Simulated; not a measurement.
# Sc2Fe2O6, r2SCAN: a self-consistent calculation at fixed positions

Program: an electronic-structure code (development build), plane waves with its own PAW datasets. The cell is strained, with displaced atoms. It was generated, and needn't be a real material.

## Input

Lengths are in Å, energies in eV and positions fractional. Keys for the starting density, mixing and convergence are left out.

```yaml
crystal:
  lattice:
    - [2.639945, 4.609281, 0.057346]
    - [-2.593247, 4.58232, 0.010155]
    - [0.026617, -3.029027, 4.668008]
  atoms:
    - { symbol: Sc, position: [0.179701, 0.247173, 0.633748] }
    - { symbol: Sc, position: [0.688413, 0.737042, 0.137026] }
    - { symbol: Fe, position: [0.988913, 0.050493, 0.033768] }
    - { symbol: Fe, position: [0.468365, 0.486182, 0.482757] }
    - { symbol: O, position: [0.105392, 0.396892, 0.307903] }
    - { symbol: O, position: [0.797798, 0.114611, 0.333422] }
    - { symbol: O, position: [0.398869, 0.789711, 0.289637] }
    - { symbol: O, position: [0.279213, 0.893713, 0.816703] }
    - { symbol: O, position: [0.900336, 0.609313, 0.830081] }
    - { symbol: O, position: [0.637072, 0.302141, 0.83978] }
kpoints:
  mp_grid: { grid: [4, 4, 4], shift: [0.0, 0.0, 0.0] }
magnetization:
  spin_polarized: false
scf:
  occupations: { method: fermi_dirac, width: 0.0181 }
  lower_state_search: "off"
hamiltonian:
  pseudopotentials: { kind: paw }
  xc: r2scan
basis:
  ecutwfc: 500
```

## Result

- Free energy: -16670.7853 eV per cell, -1667.0785 eV per atom (its zero depends on the PAW datasets)
- Energy extrapolated to zero smearing: -16670.7776 eV per cell
- Valence electrons: 90
- k-points at the start of the run: 36
- Spin: not polarised

Electrons near each atom are the smooth valence density's integral over a sphere (radii in Å: Sc 1.40, Fe 1.40, O 0.95). The spheres may overlap, only waves up to 11 Å⁻¹ are summed, and the values aren't ionic charges.

| Atom | Electrons |
|---|---|
| Sc 1 | 9.94 |
| Sc 2 | 10.22 |
| Fe 3 | 16.14 |
| Fe 4 | 15.69 |
| O 5 | 5.77 |
| O 6 | 5.74 |
| O 7 | 5.70 |
| O 8 | 5.67 |
| O 9 | 5.71 |
| O 10 | 5.69 |

Long-wave Fourier components of the smooth valence density, as the integral over the cell of the density times exp(-iG·r), in electrons:

| h k l | d, Å | Re | Im |
|---|---|---|---|
| 0 0 1 | 4.690 | 1.43 | -5.13 |
| 1 0 0 | 4.373 | 1.99 | -0.91 |
| 1 1 -1 | 4.349 | 0.55 | -4.62 |
| 0 1 0 | 4.300 | -1.68 | -5.12 |
| 1 1 0 | 3.873 | 14.3 | -10.6 |
| 0 1 -1 | 3.822 | 14.2 | 11.4 |
| 1 0 -1 | 3.791 | 12.1 | 11.0 |
| 1 0 1 | 2.818 | 22.5 | 12.4 |
| 1 1 -2 | 2.773 | 26.0 | -5.61 |
| 0 1 1 | 2.767 | 24.3 | 4.76 |
| 2 1 -1 | 2.655 | 19.2 | 4.44 |
| 1 2 -1 | 2.632 | 20.1 | -3.76 |
| 1 -1 0 | 2.616 | 18.3 | 9.22 |
| 1 1 1 | 2.415 | -0.08 | -8.20 |

This state isn't known to be the ground state. Spin polarisation was switched off, and a magnetic state may lie much lower.
